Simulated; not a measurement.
# PtF6Zn, a composed functional: a self-consistent calculation at fixed positions

Program: an electronic-structure code (development build), plane waves with its own PAW datasets. The cell matches entry 1536605 of the Crystallography Open Database, at 1.011 times its volume per atom.

## Input

Lengths are in Å, energies in eV and positions fractional. Keys for the starting density, mixing and convergence are left out.

```yaml
crystal:
  lattice:
    - [2.49875, 4.327956, 0.0]
    - [-2.49875, 4.327956, 0.0]
    - [0.0, -2.885304, 4.622858]
  atoms:
    - { symbol: Pt, position: [0.0, 0.0, 0.0] }
    - { symbol: F, position: [0.234, 0.644, 0.745] }
    - { symbol: F, position: [0.867, 0.234, 0.745] }
    - { symbol: F, position: [0.644, 0.867, 0.745] }
    - { symbol: F, position: [0.766, 0.356, 0.255] }
    - { symbol: F, position: [0.133, 0.766, 0.255] }
    - { symbol: F, position: [0.356, 0.133, 0.255] }
    - { symbol: Zn, position: [0.5, 0.5, 0.5] }
kpoints:
  mp_grid: { grid: [3, 3, 2], shift: [0, 0, 0] }
magnetization:
  spin_polarized: false
scf:
  occupations: { method: fermi_dirac }
hamiltonian:
  pseudopotentials: { kind: paw }
  xc:
    exchange: pbe
    correlation: pbe
    exx: [{ coeff: 0.266, omega: 1.193 }, { coeff: 0.065 }]
basis:
  ecutwfc: 420
```

## Result

The hybrid ran on the mesh above. Its free energy and density were then corrected to a 4×4×4 mesh, by adding the change that a PBE run showed between the two meshes.

- Free energy: -20687.5632 eV per cell, -2585.9454 eV per atom (its zero depends on the PAW datasets)
- Valence electrons: 72
- k-points at the start of the run: 10
- Spin: not polarised

Electrons near each atom are the smooth valence density's integral over a sphere (radii in Å: Pt 1.40, F 0.96, Zn 1.40). The spheres may overlap, only waves up to 11 Å⁻¹ are summed, and the values aren't ionic charges.

| Atom | Electrons |
|---|---|
| Pt 1 | 17.92 |
| F 2 | 6.80 |
| F 3 | 6.80 |
| F 4 | 6.80 |
| F 5 | 6.80 |
| F 6 | 6.80 |
| F 7 | 6.80 |
| Zn 8 | 11.87 |

Long-wave Fourier components of the smooth valence density, as its integral over the cell times exp(-iG·r), in electrons:

| h k l | d, Å | Re | Im |
|---|---|---|---|
| 0 0 1 | 4.623 | 2.82 | 0.00 |
| 1 1 -1 | 4.131 | 5.51 | 0.00 |
| 0 1 0 | 4.131 | 5.51 | 0.00 |
| 1 0 0 | 4.131 | 5.51 | 0.00 |
| 1 1 0 | 3.671 | 27.6 | 0.00 |
| 0 1 -1 | 3.671 | 27.6 | 0.00 |
| 1 0 -1 | 3.671 | 27.6 | 0.00 |
| 0 1 1 | 2.706 | 12.0 | 0.00 |
| 1 0 1 | 2.706 | 12.0 | 0.00 |
| 1 1 -2 | 2.706 | 12.0 | 0.00 |
| 1 2 -1 | 2.499 | 3.26 | 0.00 |
| 1 -1 0 | 2.499 | 3.26 | 0.00 |
| 2 1 -1 | 2.499 | 3.26 | 0.00 |
| 0 1 -2 | 2.335 | -0.87 | 0.00 |

This state isn't known to be the ground state.
